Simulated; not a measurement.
# I4Tl2Ag2, revPBE: a self-consistent calculation at fixed positions

Program: an electronic-structure code (development build), plane waves with its own PAW datasets. The cell matches entry 1509391 of the Crystallography Open Database, at 0.997 times its volume per atom.

## Input

Lengths are in Å, energies in eV and positions fractional. Keys for the starting density, mixing and convergence are left out.

```yaml
crystal:
  lattice:
    - [-4.16629, 4.16629, 3.826592]
    - [4.16629, -4.16629, 3.826592]
    - [4.16629, 4.16629, -3.826592]
  atoms:
    - { symbol: I, position: [0.682, 0.182, 0.864] }
    - { symbol: I, position: [0.182, 0.318, 0.5] }
    - { symbol: I, position: [0.318, 0.818, 0.136] }
    - { symbol: I, position: [0.818, 0.682, 0.5] }
    - { symbol: Tl, position: [0.25, 0.25, 0.0] }
    - { symbol: Tl, position: [0.75, 0.75, 0.0] }
    - { symbol: Ag, position: [0.25, 0.75, 0.5] }
    - { symbol: Ag, position: [0.75, 0.25, 0.5] }
kpoints:
  mp_grid: { grid: [3, 3, 3], shift: [0.5, 0.5, 0.5] }
magnetization:
  spin_polarized: false
scf:
  occupations: { method: fermi_dirac }
  lower_state_search: "off"
hamiltonian:
  pseudopotentials: { kind: paw }
  xc: revpbe
basis:
  ecutwfc: 420
```

## Result

- Free energy: -68183.2420 eV per cell, -8522.9052 eV per atom (its zero depends on the PAW datasets)
- Energy extrapolated to zero smearing: -68183.2419 eV per cell
- Valence electrons: 132
- k-points at the start of the run: 6
- Spin: not polarised

Electrons near each atom are the smooth valence density's integral over a sphere (radii in Å: I 1.40, Tl 1.40, Ag 1.40). The spheres may overlap, only waves up to 11 Å⁻¹ are summed, and the values aren't ionic charges.

| Atom | Electrons |
|---|---|
| I 1 | 15.10 |
| I 2 | 15.10 |
| I 3 | 15.10 |
| I 4 | 15.10 |
| Tl 5 | 11.13 |
| Tl 6 | 11.13 |
| Ag 7 | 17.95 |
| Ag 8 | 17.95 |

Long-wave Fourier components of the smooth valence density, as its integral over the cell times exp(-iG·r), in electrons:

| h k l | d, Å | Re | Im |
|---|---|---|---|
| 0 0 1 | 5.892 | -22.5 | 0.00 |
| 1 -1 0 | 5.892 | -22.5 | 0.00 |
| 1 -1 1 | 4.166 | 15.0 | 0.00 |
| 1 -1 -1 | 4.166 | 15.0 | 0.00 |
| 1 1 -1 | 3.827 | 2.25 | 0.00 |
| 0 1 1 | 3.350 | 30.3 | 0.00 |
| 0 1 -2 | 3.350 | -30.3 | 0.00 |
| 1 0 1 | 3.350 | -30.3 | 0.00 |
| 1 0 -2 | 3.350 | 30.3 | 0.00 |
| 1 -2 0 | 3.350 | -30.3 | 0.00 |
| 1 -2 1 | 3.350 | 30.3 | 0.00 |
| 2 -1 0 | 3.350 | 30.3 | 0.00 |
| 2 -1 -1 | 3.350 | -30.3 | 0.00 |
| 0 2 -1 | 3.209 | 4.35 | 0.00 |

This state isn't known to be the ground state.
